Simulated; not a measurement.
# NiSnTh, PBE: a self-consistent calculation at fixed positions

Program: an electronic-structure code (development build), plane waves with its own PAW datasets. The cell matches entry 1523357 of the Crystallography Open Database, at 0.992 times its volume per atom.

## Input

Lengths are in Å, energies in eV and positions fractional. Keys for the starting density, mixing and convergence are left out.

```yaml
crystal:
  lattice:
    - [0.0, 3.263003, 3.263003]
    - [3.263003, 0.0, 3.263003]
    - [3.263003, 3.263003, 0.0]
  atoms:
    - { symbol: Ni, position: [0.0, 0.0, 0.0] }
    - { symbol: Sn, position: [0.25, 0.25, 0.25] }
    - { symbol: Th, position: [0.75, 0.75, 0.75] }
kpoints:
  mp_grid: { grid: [5, 5, 5], shift: [0.0, 0.0, 0.0] }
magnetization:
  spin_polarized: false
scf:
  occupations: { method: fermi_dirac }
  lower_state_search: "off"
hamiltonian:
  pseudopotentials: { kind: paw }
  xc: pbe
basis:
  ecutwfc: 420
```

## Result

- Free energy: -25099.6329 eV per cell, -8366.5443 eV per atom (its zero depends on the PAW datasets)
- Energy extrapolated to zero smearing: -25099.6231 eV per cell
- Valence electrons: 44
- k-points at the start of the run: 10
- Spin: not polarised

Electrons near each atom are the smooth valence density's integral over a sphere (radii in Å: Ni 1.38, Sn 1.40, Th 1.40). The spheres may overlap, only waves up to 11 Å⁻¹ are summed, and the values aren't ionic charges.

| Atom | Electrons |
|---|---|
| Ni 1 | 17.71 |
| Sn 2 | 12.43 |
| Th 3 | 8.62 |

Long-wave Fourier components of the smooth valence density, as the integral over the cell of the density times exp(-iG·r), in electrons:

| h k l | d, Å | Re | Im |
|---|---|---|---|
| 0 0 1 | 3.768 | 15.0 | -4.10 |
| 0 1 0 | 3.768 | 15.0 | -4.10 |
| 1 0 0 | 3.768 | 15.0 | -4.10 |
| 1 1 1 | 3.768 | 15.0 | 4.10 |
| 0 1 1 | 3.263 | 0.96 | 0.00 |
| 1 0 1 | 3.263 | 0.96 | 0.00 |
| 1 1 0 | 3.263 | 0.96 | 0.00 |
| 0 1 -1 | 2.307 | 19.7 | 0.00 |
| 1 0 -1 | 2.307 | 19.7 | 0.00 |
| 1 1 2 | 2.307 | 19.7 | 0.00 |
| 1 -1 0 | 2.307 | 19.7 | 0.00 |
| 1 2 1 | 2.307 | 19.7 | 0.00 |
| 2 1 1 | 2.307 | 19.7 | 0.00 |
| 0 1 2 | 1.968 | 10.2 | 4.12 |

This state isn't known to be the ground state. Spin polarisation was switched off, and a magnetic state may lie much lower.
